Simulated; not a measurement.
# Sc2Au2Si2, PBE: a self-consistent calculation at fixed positions

Program: an electronic-structure code (development build), plane waves with its own PAW datasets. The cell matches entry 1510292 of the Crystallography Open Database, at 0.984 times its volume per atom.

## Input

Lengths are in Å, energies in eV and positions fractional. Keys for the starting density, mixing and convergence are left out.

```yaml
crystal:
  lattice:
    - [4.190025, 0.0, 0.0]
    - [-2.095012, 3.628669, 0.0]
    - [0.0, 0.0, 6.767507]
  atoms:
    - { symbol: Sc, position: [0.0, 0.0, 0.5] }
    - { symbol: Au, position: [0.6667, 0.3333, 0.2158] }
    - { symbol: Au, position: [0.6666, 0.3333, 0.7842] }
    - { symbol: Sc, position: [0.0, 0.0, 0.0] }
    - { symbol: Si, position: [0.3333, 0.6667, 0.297] }
    - { symbol: Si, position: [0.3334, 0.6667, 0.703] }
kpoints:
  mp_grid: { grid: [5, 5, 3], shift: [0.0, 0.0, 0.0] }
magnetization:
  spin_polarized: false
scf:
  occupations: { method: fermi_dirac, width: 0.0187 }
  lower_state_search: "off"
hamiltonian:
  pseudopotentials: { kind: paw }
  xc: pbe
basis:
  ecutwfc: 420
```

## Result

- Free energy: -31846.3652 eV per cell, -5307.7275 eV per atom (its zero depends on the PAW datasets)
- Energy extrapolated to zero smearing: -31846.3638 eV per cell
- Valence electrons: 68
- k-points at the start of the run: 24
- Spin: not polarised

Electrons near each atom are the smooth valence density's integral over a sphere (radii in Å: Sc 1.40, Au 1.40, Si 1.40). The spheres may overlap, only waves up to 11 Å⁻¹ are summed, and the values aren't ionic charges.

| Atom | Electrons |
|---|---|
| Sc 1 | 9.66 |
| Au 2 | 18.17 |
| Au 3 | 18.17 |
| Sc 4 | 9.61 |
| Si 5 | 3.62 |
| Si 6 | 3.62 |

Long-wave Fourier components of the smooth valence density, as its integral over the cell times exp(-iG·r), in electrons:

| h k l | d, Å | Re | Im |
|---|---|---|---|
| 0 0 1 | 6.768 | 5.46 | 0.00 |
| 0 1 0 | 3.629 | -0.57 | -20.5 |
| 1 0 0 | 3.629 | -0.58 | 20.5 |
| 1 -1 0 | 3.629 | -0.58 | -20.5 |
| 0 0 2 | 3.384 | -11.9 | 0.00 |
| 0 1 1 | 3.198 | -2.26 | -5.23 |
| 0 1 -1 | 3.198 | -2.26 | -5.23 |
| 1 0 1 | 3.198 | -2.25 | 5.22 |
| 1 0 -1 | 3.198 | -2.26 | 5.24 |
| 1 -1 1 | 3.198 | -2.25 | -5.22 |
| 1 -1 -1 | 3.198 | -2.26 | -5.24 |
| 0 1 2 | 2.475 | 19.5 | 14.3 |
| 0 1 -2 | 2.475 | 19.5 | 14.3 |
| 1 0 2 | 2.475 | 19.5 | -14.3 |

This state isn't known to be the ground state.
